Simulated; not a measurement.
# Yb2Br4, a composed functional: a self-consistent calculation at fixed positions

Program: an electronic-structure code (development build), plane waves with its own PAW datasets. The cell is strained, with displaced atoms. It was generated, and needn't be a real material.

## Input

Lengths are in Å, energies in eV and positions fractional. Keys for the starting density, mixing and convergence are left out.

```yaml
crystal:
  lattice:
    - [6.82225, -0.041116, -0.014726]
    - [-0.042976, 6.986839, -0.047673]
    - [-0.009706, -0.030062, 4.569005]
  atoms:
    - { symbol: Yb, position: [0.003484, 0.00437, 0.038826], spin: 1.0 }
    - { symbol: Yb, position: [0.506696, 0.493178, 0.502125], spin: 1.0 }
    - { symbol: Br, position: [0.262993, 0.327719, 0.987007] }
    - { symbol: Br, position: [0.728293, 0.670883, 0.017065] }
    - { symbol: Br, position: [0.781986, 0.176272, 0.483101] }
    - { symbol: Br, position: [0.243865, 0.837001, 0.489557] }
kpoints:
  mp_grid: { grid: [2, 2, 2], shift: [0, 0, 0] }
magnetization:
  spin_polarized: true
scf:
  occupations: { method: fermi_dirac, width: 0.1447 }
hamiltonian:
  pseudopotentials: { kind: paw }
  xc:
    exchange: hjs_pbesol
    correlation: pbesol
    exx: { coeff: 0.261, omega: 0.212 }
basis:
  ecutwfc: 420
```

## Result

The hybrid ran on the mesh above. Its free energy and density were then corrected to a 3×3×4 mesh, by adding the change that a PBEsol run showed between the two meshes.

- Free energy: -38435.8522 eV per cell, -6405.9754 eV per atom (its zero depends on the PAW datasets)
- Valence electrons: 76
- k-points at the start of the run: 8
- Spin: collinear, with every site's spin moment under 0.01 μB

Electrons near each atom are the smooth valence density's integral over a sphere (radii in Å: Yb 1.40, Br 1.40). The spheres may overlap, only waves up to 11 Å⁻¹ are summed, and the values aren't ionic charges.

| Atom | Electrons |
|---|---|
| Yb 1 | 22.05 |
| Yb 2 | 22.01 |
| Br 3 | 6.13 |
| Br 4 | 6.13 |
| Br 5 | 6.15 |
| Br 6 | 6.12 |

Long-wave Fourier components of the smooth valence density, as the integral over the cell of the density times exp(-iG·r), in electrons:

| h k l | d, Å | Re | Im |
|---|---|---|---|
| 0 1 0 | 6.986 | 0.15 | -1.79 |
| 1 0 0 | 6.822 | 0.15 | 0.27 |
| 1 -1 0 | 4.911 | 41.4 | -1.06 |
| 1 1 0 | 4.851 | 41.1 | -2.42 |
| 0 0 1 | 4.569 | -0.58 | -5.52 |
| 0 1 -1 | 3.847 | 28.4 | 5.48 |
| 1 0 -1 | 3.804 | 33.8 | 3.69 |
| 0 1 1 | 3.800 | 29.1 | -4.61 |
| 1 0 1 | 3.788 | 35.4 | -5.92 |
| 0 2 0 | 3.493 | 27.8 | 0.82 |
| 2 0 0 | 3.411 | 21.7 | -1.55 |
| 1 -1 1 | 3.356 | 11.6 | -2.09 |
| 1 1 -1 | 3.347 | -12.0 | 4.28 |
| 1 -1 -1 | 3.334 | 11.6 | 5.13 |

This state isn't known to be the ground state.
